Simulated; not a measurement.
# Sn2Au2Mg2, a composed functional: a self-consistent calculation at fixed positions

Program: an electronic-structure code (development build), plane waves with its own PAW datasets. The cell is strained, with displaced atoms. It was generated, and needn't be a real material.

## Input

Lengths are in Å, energies in eV and positions fractional. Keys for the starting density, mixing and convergence are left out.

```yaml
crystal:
  lattice:
    - [-3.194469, -0.033432, 3.178635]
    - [3.206807, 0.004031, 3.190974]
    - [0.037463, 6.339429, -0.029401]
  atoms:
    - { symbol: Sn, position: [0.969219, 0.963249, 0.9634] }
    - { symbol: Sn, position: [0.5274, 0.487134, 0.494151] }
    - { symbol: Au, position: [0.024754, 0.491184, 0.243007] }
    - { symbol: Au, position: [0.489514, 0.00728, 0.761462] }
    - { symbol: Mg, position: [0.014734, 0.0023, 0.517221] }
    - { symbol: Mg, position: [0.47691, 0.479423, 0.016742] }
kpoints:
  mp_grid: { grid: [4, 4, 3], shift: [0.5, 0.0, 0.5] }
magnetization:
  spin_polarized: false
scf:
  occupations: { method: fermi_dirac }
  lower_state_search: "off"
hamiltonian:
  pseudopotentials: { kind: paw }
  xc: { exchange: { rpbe: 0.34, rpw86: 0.66 }, correlation: lyp }
basis:
  ecutwfc: 420
```

## Result

- Free energy: -42362.0398 eV per cell, -7060.3400 eV per atom (its zero depends on the PAW datasets)
- Energy extrapolated to zero smearing: -42362.0088 eV per cell
- Valence electrons: 86
- k-points at the start of the run: 24
- Spin: not polarised

Electrons near each atom are the smooth valence density's integral over a sphere (radii in Å: Sn 1.40, Au 1.40, Mg 1.40). The spheres may overlap, only waves up to 11 Å⁻¹ are summed, and the values aren't ionic charges.

| Atom | Electrons |
|---|---|
| Sn 1 | 12.47 |
| Sn 2 | 12.38 |
| Au 3 | 18.05 |
| Au 4 | 18.17 |
| Mg 5 | 9.04 |
| Mg 6 | 9.11 |

Long-wave Fourier components of the smooth valence density, as its integral over the cell times exp(-iG·r), in electrons:

| h k l | d, Å | Re | Im |
|---|---|---|---|
| 0 0 1 | 6.339 | 1.66 | 2.30 |
| 0 1 0 | 4.524 | -0.18 | -1.15 |
| 1 0 0 | 4.506 | -0.13 | -1.46 |
| 1 0 -1 | 3.699 | 4.56 | 22.6 |
| 0 1 1 | 3.685 | 2.93 | 33.4 |
| 0 1 -1 | 3.679 | 4.41 | -29.5 |
| 1 0 1 | 3.647 | 1.22 | -23.3 |
| 1 -1 0 | 3.200 | 7.14 | -1.71 |
| 1 1 0 | 3.185 | 6.04 | 4.93 |
| 0 0 2 | 3.169 | 6.02 | 1.96 |
| 1 -1 -1 | 2.871 | -4.91 | 0.96 |
| 1 1 -1 | 2.856 | -3.22 | 5.15 |
| 1 -1 1 | 2.844 | 2.44 | 3.69 |
| 1 1 1 | 2.835 | -1.48 | 7.82 |

This state isn't known to be the ground state.
